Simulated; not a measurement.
# F4S2Yb3, PBE: a self-consistent calculation at fixed positions

Program: an electronic-structure code (development build), plane waves with its own PAW datasets. The cell is disordered. It was generated, and needn't be a real material.

## Input

Lengths are in Å, energies in eV and positions fractional. Keys for the starting density, mixing and convergence are left out.

```yaml
crystal:
  lattice:
    - [5.948185, 0.341078, 0.024996]
    - [-0.696036, 4.535581, -0.715151]
    - [-0.768924, -0.194787, 5.84105]
  atoms:
    - { symbol: F, position: [0.844264, 0.577677, 0.142596] }
    - { symbol: F, position: [0.613972, 0.595519, 0.748092] }
    - { symbol: F, position: [0.843537, 0.695518, 0.489701] }
    - { symbol: F, position: [0.795279, 0.353546, 0.807339] }
    - { symbol: S, position: [0.384349, 0.52973, 0.232092] }
    - { symbol: S, position: [0.036964, 0.133514, 0.93198] }
    - { symbol: Yb, position: [0.632893, 0.052629, 0.113593] }
    - { symbol: Yb, position: [0.163971, 0.025908, 0.375038] }
    - { symbol: Yb, position: [0.197152, 0.61663, 0.779277] }
kpoints:
  mp_grid: { grid: [3, 4, 3], shift: [0.0, 0.0, 0.0] }
magnetization:
  spin_polarized: false
scf:
  occupations: { method: fermi_dirac }
  lower_state_search: "off"
hamiltonian:
  pseudopotentials: { kind: paw }
  xc: pbe
basis:
  ecutwfc: 420
```

## Result

- Free energy: -46424.5513 eV per cell, -5158.2835 eV per atom (its zero depends on the PAW datasets)
- Energy extrapolated to zero smearing: -46424.3642 eV per cell
- Valence electrons: 112
- k-points at the start of the run: 19
- Spin: not polarised

Electrons near each atom are the smooth valence density's integral over a sphere (radii in Å: F 0.96, S 1.32, Yb 1.40). The spheres may overlap, only waves up to 11 Å⁻¹ are summed, and the values aren't ionic charges.

| Atom | Electrons |
|---|---|
| F 1 | 6.68 |
| F 2 | 6.64 |
| F 3 | 6.63 |
| F 4 | 6.66 |
| S 5 | 5.32 |
| S 6 | 5.42 |
| Yb 7 | 21.92 |
| Yb 8 | 22.02 |
| Yb 9 | 22.04 |

Long-wave Fourier components of the smooth valence density, as its integral over the cell times exp(-iG·r), in electrons:

| h k l | d, Å | Re | Im |
|---|---|---|---|
| 1 0 0 | 5.868 | 8.94 | -5.12 |
| 0 0 1 | 5.751 | 9.65 | -3.72 |
| 0 1 0 | 4.548 | 5.13 | 9.13 |
| 1 0 -1 | 4.445 | -21.2 | 11.8 |
| 0 1 -1 | 3.927 | 10.0 | 29.2 |
| 1 0 1 | 3.836 | -4.96 | 23.0 |
| 1 -1 0 | 3.820 | -11.5 | -5.07 |
| 1 1 0 | 3.405 | 4.73 | 3.30 |
| 0 1 1 | 3.291 | -15.0 | -42.8 |
| 1 -1 1 | 3.267 | -38.0 | 6.69 |
| 1 1 -1 | 3.260 | 3.03 | 5.75 |
| 1 -1 -1 | 3.103 | -12.3 | 30.8 |
| 2 0 0 | 2.934 | -27.5 | -31.6 |
| 0 0 2 | 2.876 | -18.6 | 5.78 |

This state isn't known to be the ground state.
